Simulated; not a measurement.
# Mn16, PBE: a self-consistent calculation at fixed positions

Program: an electronic-structure code (development build), plane waves with its own PAW datasets. The cell is strained, with displaced atoms. It was generated, and needn't be a real material.

## Input

Lengths are in Å, energies in eV and positions fractional. Keys for the starting density, mixing and convergence are left out.

```yaml
crystal:
  lattice:
    - [-3.883731, -3.91203, 0.012833]
    - [5.884133, -3.96415, -1.945821]
    - [1.934848, -0.012232, 5.782338]
  atoms:
    - { symbol: Mn, position: [0.995435, 0.999216, 0.01197] }
    - { symbol: Mn, position: [0.7476, 0.751008, 0.251152] }
    - { symbol: Mn, position: [0.499847, 0.497647, 0.515802] }
    - { symbol: Mn, position: [0.005212, 0.493133, 0.507984] }
    - { symbol: Mn, position: [0.86284, 0.631145, 0.883204] }
    - { symbol: Mn, position: [0.247199, 0.247922, 0.76287] }
    - { symbol: Mn, position: [0.739757, 0.240235, 0.746947] }
    - { symbol: Mn, position: [0.638866, 0.368894, 0.134263] }
    - { symbol: Mn, position: [0.497468, 0.991805, 0.997606] }
    - { symbol: Mn, position: [0.373112, 0.119126, 0.370134] }
    - { symbol: Mn, position: [0.871089, 0.117829, 0.372247] }
    - { symbol: Mn, position: [0.251341, 0.738852, 0.240315] }
    - { symbol: Mn, position: [0.120254, 0.873147, 0.642229] }
    - { symbol: Mn, position: [0.617306, 0.876107, 0.616437] }
    - { symbol: Mn, position: [0.36277, 0.616258, 0.861993] }
    - { symbol: Mn, position: [0.131665, 0.370907, 0.117421] }
kpoints:
  mp_grid: { grid: [4, 3, 3], shift: [0.0, 0.5, 0.0] }
magnetization:
  spin_polarized: false
scf:
  occupations: { method: fermi_dirac }
  lower_state_search: "off"
hamiltonian:
  pseudopotentials: { kind: paw }
  xc: pbe
basis:
  ecutwfc: 420
```

## Result

- Free energy: -62368.7063 eV per cell, -3898.0441 eV per atom (its zero depends on the PAW datasets)
- Energy extrapolated to zero smearing: -62368.0768 eV per cell
- Valence electrons: 240
- k-points at the start of the run: 19
- Spin: not polarised

Electrons near each atom are the smooth valence density's integral over a sphere (radii in Å: Mn 1.40). The spheres may overlap, only waves up to 11 Å⁻¹ are summed, and the values aren't ionic charges.

| Atom | Electrons |
|---|---|
| Mn 1 | 14.38 |
| Mn 2 | 14.33 |
| Mn 3 | 14.33 |
| Mn 4 | 14.31 |
| Mn 5 | 14.34 |
| Mn 6 | 14.36 |
| Mn 7 | 14.33 |
| Mn 8 | 14.30 |
| Mn 9 | 14.36 |
| Mn 10 | 14.32 |
| Mn 11 | 14.36 |
| Mn 12 | 14.31 |
| Mn 13 | 14.31 |
| Mn 14 | 14.35 |
| Mn 15 | 14.40 |
| Mn 16 | 14.34 |

Long-wave Fourier components of the smooth valence density, as its integral over the cell times exp(-iG·r), in electrons:

| h k l | d, Å | Re | Im |
|---|---|---|---|
| 0 1 0 | 7.229 | 1.40 | 0.04 |
| 0 0 1 | 5.944 | 2.20 | 1.36 |
| 1 0 0 | 5.284 | -0.77 | 0.02 |
| 1 -1 0 | 4.702 | 0.00 | 3.00 |
| 0 1 -1 | 4.678 | 1.33 | 2.44 |
| 0 1 1 | 4.509 | 0.05 | -1.84 |
| 1 0 -1 | 4.476 | -0.14 | -0.71 |
| 1 -1 -1 | 4.046 | 0.83 | -2.14 |
| 1 1 0 | 3.933 | -0.21 | 2.42 |
| 0 2 0 | 3.615 | 0.78 | -0.41 |
| 1 1 -1 | 3.603 | 0.39 | -1.23 |
| 1 0 1 | 3.574 | 5.34 | -3.22 |
| 1 -1 1 | 3.410 | 1.51 | -1.08 |
| 1 -2 0 | 3.280 | 0.04 | -1.64 |

This state isn't known to be the ground state.
